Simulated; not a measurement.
# In5IrYb, r2SCAN: a self-consistent calculation at fixed positions

Program: an electronic-structure code (development build), plane waves with its own PAW datasets. The cell is strained, with displaced atoms. It was generated, and needn't be a real material.

## Input

Lengths are in Å, energies in eV and positions fractional. Keys for the starting density, mixing and convergence are left out.

```yaml
crystal:
  lattice:
    - [4.647711, -0.048685, -0.090669]
    - [-0.048685, 4.632774, 0.034984]
    - [-0.145282, 0.056056, 7.600836]
  atoms:
    - { symbol: In, position: [0.51387, 0.506953, 0.004104] }
    - { symbol: Ir, position: [0.011644, 0.008643, 0.502708] }
    - { symbol: In, position: [0.492249, 0.011393, 0.305105] }
    - { symbol: In, position: [0.984037, 0.52473, 0.309835] }
    - { symbol: In, position: [0.509794, 0.987707, 0.700929] }
    - { symbol: In, position: [0.987409, 0.512487, 0.694707] }
    - { symbol: Yb, position: [0.012494, 0.0009, 0.99367] }
kpoints:
  mp_grid: { grid: [4, 4, 3], shift: [0.5, 0.5, 0.5] }
magnetization:
  spin_polarized: false
scf:
  occupations: { method: fermi_dirac }
  lower_state_search: standard
hamiltonian:
  pseudopotentials: { kind: paw }
  xc: r2scan
basis:
  ecutwfc: 500
```

## Result

- Free energy: -53816.8512 eV per cell, -7688.1216 eV per atom (its zero depends on the PAW datasets)
- Energy extrapolated to zero smearing: -53816.7745 eV per cell
- Valence electrons: 106
- k-points at the start of the run: 24
- Spin: not polarised

Electrons near each atom are the smooth valence density's integral over a sphere (radii in Å: In 1.40, Ir 1.40, Yb 1.40). The spheres may overlap, only waves up to 11 Å⁻¹ are summed, and the values aren't ionic charges.

| Atom | Electrons |
|---|---|
| In 1 | 11.48 |
| Ir 2 | 16.07 |
| In 3 | 11.51 |
| In 4 | 11.53 |
| In 5 | 11.53 |
| In 6 | 11.54 |
| Yb 7 | 22.04 |

Long-wave Fourier components of the smooth valence density, as the integral over the cell of the density times exp(-iG·r), in electrons:

| h k l | d, Å | Re | Im |
|---|---|---|---|
| 0 0 1 | 7.596 | 2.57 | 1.12 |
| 1 0 0 | 4.644 | 23.4 | 0.23 |
| 0 1 0 | 4.632 | 23.6 | 1.99 |
| 1 0 -1 | 4.032 | -2.97 | -1.57 |
| 0 1 1 | 3.980 | -3.06 | 1.38 |
| 0 1 -1 | 3.930 | -1.76 | -0.92 |
| 1 0 1 | 3.896 | -4.19 | 0.85 |
| 0 0 2 | 3.798 | 11.9 | 1.54 |
| 1 -1 0 | 3.314 | 4.07 | -5.05 |
| 1 1 0 | 3.246 | 3.39 | -3.34 |
| 1 -1 -1 | 3.080 | 26.8 | -0.57 |
| 1 1 -1 | 3.003 | 23.4 | -1.72 |
| 1 0 -2 | 2.997 | 18.9 | -3.70 |
| 1 -1 1 | 2.996 | 21.4 | 0.10 |

This state isn't known to be the ground state.
